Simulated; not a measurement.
# Li2Ca2N2, a composed functional: a self-consistent calculation at fixed positions

Program: an electronic-structure code (development build), plane waves with its own PAW datasets. The cell is a known structure type with other elements put in, then strained and with its atoms displaced. It was generated, and needn't be a real material.

## Input

Lengths are in Å, energies in eV and positions fractional. Keys for the starting density, mixing and convergence are left out.

```yaml
crystal:
  lattice:
    - [3.48119, 0.018165, 0.000265]
    - [0.018165, 3.508276, -0.032724]
    - [0.000561, -0.069279, 7.451629]
  atoms:
    - { symbol: Li, position: [0.008942, 0.492939, 0.085606] }
    - { symbol: Li, position: [0.520022, 0.973705, 0.930019] }
    - { symbol: Ca, position: [0.991509, 0.475817, 0.644439] }
    - { symbol: Ca, position: [0.510353, 0.993355, 0.361428] }
    - { symbol: "N", position: [0.005069, 0.52287, 0.342516] }
    - { symbol: "N", position: [0.489124, 0.00569, 0.672994] }
kpoints:
  mp_grid: { grid: [5, 5, 3], shift: [0.5, 0.5, 0.5] }
magnetization:
  spin_polarized: false
scf:
  occupations: { method: fermi_dirac }
  lower_state_search: "off"
hamiltonian:
  pseudopotentials: { kind: paw }
  xc:
    exchange: { pbe: { weight: 1.0, kappa: 0.786, mu: 0.2599 } }
    correlation: lyp
basis:
  ecutwfc: 420
```

## Result

- Free energy: -4842.6941 eV per cell, -807.1157 eV per atom (its zero depends on the PAW datasets)
- Energy extrapolated to zero smearing: -4842.6310 eV per cell
- Valence electrons: 36
- k-points at the start of the run: 38
- Spin: not polarised

Electrons near each atom are the smooth valence density's integral over a sphere (radii in Å: Li 1.40, Ca 1.40, N 1.02). The spheres may overlap, only waves up to 11 Å⁻¹ are summed, and the values aren't ionic charges.

| Atom | Electrons |
|---|---|
| Li 1 | 3.00 |
| Li 2 | 2.98 |
| Ca 3 | 8.74 |
| Ca 4 | 8.73 |
| N 5 | 4.75 |
| N 6 | 4.73 |

Long-wave Fourier components of the smooth valence density, as the integral over the cell of the density times exp(-iG·r), in electrons:

| h k l | d, Å | Re | Im |
|---|---|---|---|
| 0 0 1 | 7.451 | -11.5 | 0.22 |
| 0 0 2 | 3.725 | -4.68 | 0.29 |
| 0 1 0 | 3.508 | 0.07 | -0.03 |
| 1 0 0 | 3.481 | 0.03 | 0.48 |
| 0 1 -1 | 3.197 | -1.15 | 1.32 |
| 1 0 1 | 3.154 | -0.22 | 0.81 |
| 1 0 -1 | 3.153 | -0.25 | -1.09 |
| 0 1 1 | 3.151 | 1.45 | -0.57 |
| 0 1 -2 | 2.578 | 1.78 | -7.13 |
| 1 0 2 | 2.544 | -0.52 | -7.15 |
| 1 0 -2 | 2.543 | 0.25 | 7.38 |
| 0 1 2 | 2.530 | -1.55 | 7.39 |
| 1 1 0 | 2.484 | -18.5 | -0.47 |
| 0 0 3 | 2.484 | 14.5 | -1.35 |

This state isn't known to be the ground state.
